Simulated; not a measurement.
# F8Mn4, PBE: a self-consistent calculation at fixed positions

Program: an electronic-structure code (development build), plane waves with its own PAW datasets. The cell is a known structure type with other elements put in, then strained and with its atoms displaced. It was generated, and needn't be a real material.

## Input

Lengths are in Å, energies in eV and positions fractional. Keys for the starting density, mixing and convergence are left out.

```yaml
crystal:
  lattice:
    - [5.229451, 0.008021, 0.003825]
    - [0.0084, 5.45925, -0.044186]
    - [0.003504, -0.038655, 4.828976]
  atoms:
    - { symbol: F, position: [0.288269, 0.890202, 0.158932] }
    - { symbol: F, position: [0.197187, 0.150504, 0.685475] }
    - { symbol: F, position: [0.786928, 0.668734, 0.833529] }
    - { symbol: F, position: [0.690704, 0.354655, 0.314538] }
    - { symbol: F, position: [0.706151, 0.149082, 0.809433] }
    - { symbol: F, position: [0.789683, 0.861475, 0.293983] }
    - { symbol: F, position: [0.180037, 0.368151, 0.182031] }
    - { symbol: F, position: [0.281611, 0.610142, 0.69274] }
    - { symbol: Mn, position: [0.994899, 0.009671, 0.009089], spin: 4.5 }
    - { symbol: Mn, position: [0.535294, 0.989595, 0.52266], spin: 4.5 }
    - { symbol: Mn, position: [0.530761, 0.490438, 0.958786], spin: 4.5 }
    - { symbol: Mn, position: [0.002795, 0.481564, 0.517032], spin: 4.5 }
kpoints:
  mp_grid: { grid: [4, 4, 4], shift: [0.5, 0.0, 0.0] }
magnetization:
  spin_polarized: true
scf:
  occupations: { method: fermi_dirac }
hamiltonian:
  pseudopotentials: { kind: paw }
  xc: pbe
basis:
  ecutwfc: 420
```

## Result

- Free energy: -22065.0713 eV per cell, -1838.7559 eV per atom (its zero depends on the PAW datasets)
- Energy extrapolated to zero smearing: -22065.0705 eV per cell
- Valence electrons: 116
- k-points at the start of the run: 32
- Spin: collinear
- Total spin moment of the cell: about 0.0 μB

Electrons near each atom are the smooth valence density's integral over a sphere (radii in Å: F 0.96, Mn 1.40). The spheres may overlap, only waves up to 11 Å⁻¹ are summed, and the values aren't ionic charges. The spin moments are the program's own, from other spheres that don't overlap.

| Atom | Electrons | Spin moment, μB |
|---|---|---|
| F 1 | 6.76 | 0.04 |
| F 2 | 6.74 | 0.04 |
| F 3 | 6.81 | -0.04 |
| F 4 | 6.74 | -0.02 |
| F 5 | 6.82 | -0.05 |
| F 6 | 6.80 | -0.01 |
| F 7 | 6.74 | 0.06 |
| F 8 | 6.80 | 0.00 |
| Mn 9 | 14.81 | 3.71 |
| Mn 10 | 14.55 | -3.77 |
| Mn 11 | 14.71 | -3.65 |
| Mn 12 | 14.61 | 3.73 |

Long-wave Fourier components of the smooth valence density, as its integral over the cell times exp(-iG·r), in electrons:

| h k l | d, Å | Re | Im |
|---|---|---|---|
| 0 1 0 | 5.459 | 0.37 | -3.77 |
| 1 0 0 | 5.229 | 1.59 | 5.56 |
| 0 0 1 | 4.829 | 2.41 | 5.63 |
| 1 1 0 | 3.782 | -1.67 | 0.31 |
| 1 -1 0 | 3.770 | 1.67 | 4.02 |
| 0 1 -1 | 3.646 | 1.39 | 5.54 |
| 0 1 1 | 3.588 | 1.89 | -2.48 |
| 1 0 1 | 3.550 | 1.02 | -3.69 |
| 1 0 -1 | 3.545 | 0.42 | 4.29 |
| 1 1 -1 | 2.992 | 38.1 | -3.60 |
| 1 -1 1 | 2.990 | 35.4 | -6.23 |
| 1 1 1 | 2.963 | 35.1 | -3.29 |
| 1 -1 -1 | 2.954 | 38.4 | -6.71 |
| 0 2 0 | 2.729 | 32.1 | 4.52 |

This state isn't known to be the ground state.
